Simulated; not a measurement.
# Ca4Cu2O6, PBE +U: a self-consistent calculation at fixed positions

Program: an electronic-structure code (development build), plane waves with its own PAW datasets. The cell matches entry 2002257 of the Crystallography Open Database, at 0.976 times its volume per atom.

## Input

Lengths are in Å, energies in eV and positions fractional. Keys for the starting density, mixing and convergence are left out.

```yaml
crystal:
  lattice:
    - [-12.13889787, 3.74809176, 3.23234481]
    - [6.06944893, -1.87404588, 1.61617241]
    - [6.06944893, 1.87404588, -1.61617241]
  atoms:
    - { symbol: Ca, position: [0.25, 0.65, 0.15] }
    - { symbol: Ca, position: [0.75, 0.65, 0.15] }
    - { symbol: Ca, position: [0.25, 0.35, 0.85] }
    - { symbol: Ca, position: [0.75, 0.35, 0.85] }
    - { symbol: Cu, position: [0.25, 0.0, 0.5], spin: 0.7 }
    - { symbol: Cu, position: [0.75, 0.0, 0.5], spin: 0.7 }
    - { symbol: O, position: [0.25, 0.84, 0.34] }
    - { symbol: O, position: [0.75, 0.84, 0.34] }
    - { symbol: O, position: [0.25, 0.16, 0.66] }
    - { symbol: O, position: [0.75, 0.16, 0.66] }
    - { symbol: O, position: [0.0, 0.0, 0.0] }
    - { symbol: O, position: [0.5, 0.0, 0.0] }
  symmetry: { detect: false, time_reversal: true }
kpoints:
  mp_grid: { grid: [4, 6, 5], shift: [0.5, 0.5, 0.0] }
magnetization:
  spin_polarized: true
scf:
  occupations: { method: gaussian, width: 0.0788 }
hamiltonian:
  pseudopotentials: { kind: paw }
  xc: pbe
  hubbard:
    projectors: all-electron-ortho-atomic
    sites: [{ species: Cu, l: d, u: 3.7, j: 0.42 }]
basis:
  ecutwfc: 420
```

## Result

- Free energy: -23932.1178 eV per cell, -1994.3431 eV per atom (its zero depends on the PAW datasets)
- Energy extrapolated to zero smearing: -23932.1178 eV per cell
- Valence electrons: 114
- k-points at the start of the run: 60
- Spin: collinear
- Total spin moment of the cell: about 0.0 μB

Electrons near each atom are the smooth valence density's integral over a sphere (radii in Å: Ca 1.40, Cu 1.40, O 0.95). The spheres may overlap, only waves up to 11 Å⁻¹ are summed, and the values aren't ionic charges. The spin moments are the program's own, from other spheres that don't overlap.

| Atom | Electrons | Spin moment, μB |
|---|---|---|
| Ca 1 | 8.65 | 0.00 |
| Ca 2 | 8.65 | 0.00 |
| Ca 3 | 8.65 | 0.00 |
| Ca 4 | 8.65 | 0.00 |
| Cu 5 | 19.47 | -0.43 |
| Cu 6 | 19.47 | 0.43 |
| O 7 | 5.67 | -0.07 |
| O 8 | 5.67 | 0.07 |
| O 9 | 5.67 | -0.07 |
| O 10 | 5.67 | 0.07 |
| O 11 | 5.74 | 0.00 |
| O 12 | 5.74 | 0.00 |

Long-wave Fourier components of the smooth valence density, as its integral over the cell times exp(-iG·r), in electrons:

| h k l | d, Å | Re | Im |
|---|---|---|---|
| 2 -1 -1 | 6.069 | 26.4 | 0.00 |
| 2 -1 0 | 3.581 | -16.5 | 0.00 |
| 0 0 1 | 3.581 | -16.5 | 0.00 |
| 2 0 -1 | 3.123 | 34.9 | 0.00 |
| 0 1 0 | 3.123 | 34.9 | 0.00 |
| 4 -2 -2 | 3.035 | 7.90 | 0.00 |
| 4 -2 -1 | 2.750 | -22.2 | 0.00 |
| 2 -1 -2 | 2.750 | -22.2 | 0.00 |
| 4 -1 -2 | 2.526 | 37.0 | 0.00 |
| 2 -2 -1 | 2.526 | 37.0 | 0.00 |
| 0 1 -1 | 2.448 | -52.4 | 0.00 |
| 2 0 0 | 2.448 | -52.4 | 0.00 |
| 2 0 -2 | 2.270 | -6.39 | 0.00 |
| 2 -2 0 | 2.270 | -6.39 | 0.00 |

This state isn't known to be the ground state.
